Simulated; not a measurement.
# Os2Ga4, PBE with spin-orbit coupling: a self-consistent calculation at fixed positions

Program: an electronic-structure code (development build), plane waves with its own PAW datasets. The cell matches entry 1522721 of the Crystallography Open Database, at 1.031 times its volume per atom.

## Input

Lengths are in Å, energies in eV and positions fractional. Keys for the starting density, mixing and convergence are left out.

```yaml
crystal:
  lattice:
    - [0.0, 2.39431375, 4.4183676]
    - [4.16327721, 0.0, 4.4183676]
    - [4.16327721, 2.39431375, 0.0]
  atoms:
    - { symbol: Os, position: [0.0, 0.0, 0.0], spin: 2, spin_axis: [0.86687, 0.49854, 0.0] }
    - { symbol: Os, position: [0.25, 0.25, 0.25], spin: 2, spin_axis: [0.86687, 0.49854, 0.0] }
    - { symbol: Ga, position: [0.67, 0.33, 0.33] }
    - { symbol: Ga, position: [0.33, 0.67, 0.67] }
    - { symbol: Ga, position: [0.58, 0.92, 0.92] }
    - { symbol: Ga, position: [0.92, 0.58, 0.58] }
kpoints:
  mp_grid: { grid: [5, 5, 5], shift: [0.5, 0.5, 0.0] }
magnetization:
  noncollinear: true
  spin_orbit: true
scf:
  occupations: { method: cold, width: 0.2304 }
hamiltonian:
  pseudopotentials: { kind: paw_fr }
  xc: pbe
basis:
  ecutwfc: 420
```

## Result

- Free energy: -37960.7908 eV per cell, -6326.7985 eV per atom (its zero depends on the PAW datasets)
- Energy extrapolated to zero smearing: -37960.7908 eV per cell
- Valence electrons: 84
- k-points at the start of the run: 39
- Spin: spinor wavefunctions, with every site's spin moment under 0.01 μB

Electrons near each atom are the smooth valence density's integral over a sphere (radii in Å: Os 1.40, Ga 1.40). The spheres may overlap, only waves up to 11 Å⁻¹ are summed, and the values aren't ionic charges.

| Atom | Electrons |
|---|---|
| Os 1 | 14.90 |
| Os 2 | 14.90 |
| Ga 3 | 12.42 |
| Ga 4 | 12.42 |
| Ga 5 | 12.42 |
| Ga 6 | 12.42 |

Long-wave Fourier components of the smooth valence density, as its integral over the cell times exp(-iG·r), in electrons:

| h k l | d, Å | Re | Im |
|---|---|---|---|
| 0 0 1 | 3.757 | 1.30 | -1.30 |
| 0 1 0 | 3.757 | 1.30 | -1.30 |
| 1 0 0 | 3.757 | 1.30 | -1.30 |
| 1 1 1 | 3.757 | 1.30 | 1.30 |
| 1 0 -1 | 3.030 | -1.15 | 0.00 |
| 1 2 1 | 3.030 | -1.15 | 0.00 |
| 1 1 -1 | 2.402 | -0.74 | 0.74 |
| 1 2 0 | 2.402 | -0.74 | -0.74 |
| 2 1 0 | 2.402 | -0.74 | -0.74 |
| 2 2 1 | 2.402 | -0.74 | 0.74 |
| 0 1 2 | 2.317 | 22.0 | 22.0 |
| 0 2 1 | 2.317 | 22.0 | 22.0 |
| 1 2 2 | 2.317 | 22.0 | -22.0 |
| 1 -1 -1 | 2.317 | 22.0 | 22.0 |

This state isn't known to be the ground state.
